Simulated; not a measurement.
# Mo4Sr2Cu2, a composed functional: a self-consistent calculation at fixed positions

Program: an electronic-structure code (development build), plane waves with its own PAW datasets. The cell is a known structure type with other elements put in, at an estimated volume. It was generated, and needn't be a real material.

## Input

Lengths are in Å, energies in eV and positions fractional. Keys for the starting density, mixing and convergence are left out.

```yaml
crystal:
  lattice:
    - [4.205875, 0.0, 0.0]
    - [2.102937, -8.996155, 0.0]
    - [0.0, 0.0, -4.159859]
  atoms:
    - { symbol: Mo, position: [0.042, 0.916, 0.75] }
    - { symbol: Mo, position: [0.958, 0.084, 0.25] }
    - { symbol: Sr, position: [0.391, 0.218, 0.75] }
    - { symbol: Sr, position: [0.609, 0.782, 0.25] }
    - { symbol: Mo, position: [0.751, 0.498, 0.75] }
    - { symbol: Mo, position: [0.249, 0.502, 0.25] }
    - { symbol: Cu, position: [0.174, 0.652, 0.75] }
    - { symbol: Cu, position: [0.826, 0.348, 0.25] }
kpoints:
  mp_grid: { grid: [3, 1, 3], shift: [0, 0, 0] }
magnetization:
  spin_polarized: false
scf:
  occupations: { method: cold, width: 0.0115 }
hamiltonian:
  pseudopotentials: { kind: paw }
  xc:
    exchange: hjs_pbesol
    correlation: pbesol
    exx: { coeff: 0.313, omega: 0.153 }
basis:
  ecutwfc: 420
```

## Result

The hybrid ran on the mesh above. Its free energy and density were then corrected to a 5×2×4 mesh, by adding the change that a PBEsol run showed between the two meshes.

- Free energy: -39899.3286 eV per cell, -4987.4161 eV per atom (its zero depends on the PAW datasets)
- Valence electrons: 114
- k-points at the start of the run: 4
- Spin: not polarised

Electrons near each atom are the smooth valence density's integral over a sphere (radii in Å: Mo 1.40, Sr 1.40, Cu 1.40). The spheres may overlap, only waves up to 11 Å⁻¹ are summed, and the values aren't ionic charges.

| Atom | Electrons |
|---|---|
| Mo 1 | 12.67 |
| Mo 2 | 12.67 |
| Sr 3 | 8.18 |
| Sr 4 | 8.18 |
| Mo 5 | 12.64 |
| Mo 6 | 12.64 |
| Cu 7 | 19.19 |
| Cu 8 | 19.19 |

Long-wave Fourier components of the smooth valence density, as its integral over the cell times exp(-iG·r), in electrons:

| h k l | d, Å | Re | Im |
|---|---|---|---|
| 0 1 0 | 8.996 | -21.1 | 0.00 |
| 0 2 0 | 4.498 | 7.99 | 0.00 |
| 1 0 0 | 4.096 | 24.6 | 0.00 |
| 1 1 0 | 4.096 | 24.6 | 0.00 |
| 0 1 1 | 3.776 | -23.6 | 0.00 |
| 0 1 -1 | 3.776 | 23.6 | 0.00 |
| 1 2 0 | 3.443 | -13.5 | 0.00 |
| 1 -1 0 | 3.443 | -13.6 | 0.00 |
| 0 2 1 | 3.054 | 17.6 | 0.00 |
| 0 2 -1 | 3.054 | -17.6 | 0.00 |
| 0 3 0 | 2.999 | 7.77 | 0.00 |
| 1 0 1 | 2.918 | 20.3 | 0.00 |
| 1 0 -1 | 2.918 | -20.3 | 0.00 |
| 1 1 1 | 2.918 | -20.3 | 0.00 |

This state isn't known to be the ground state.
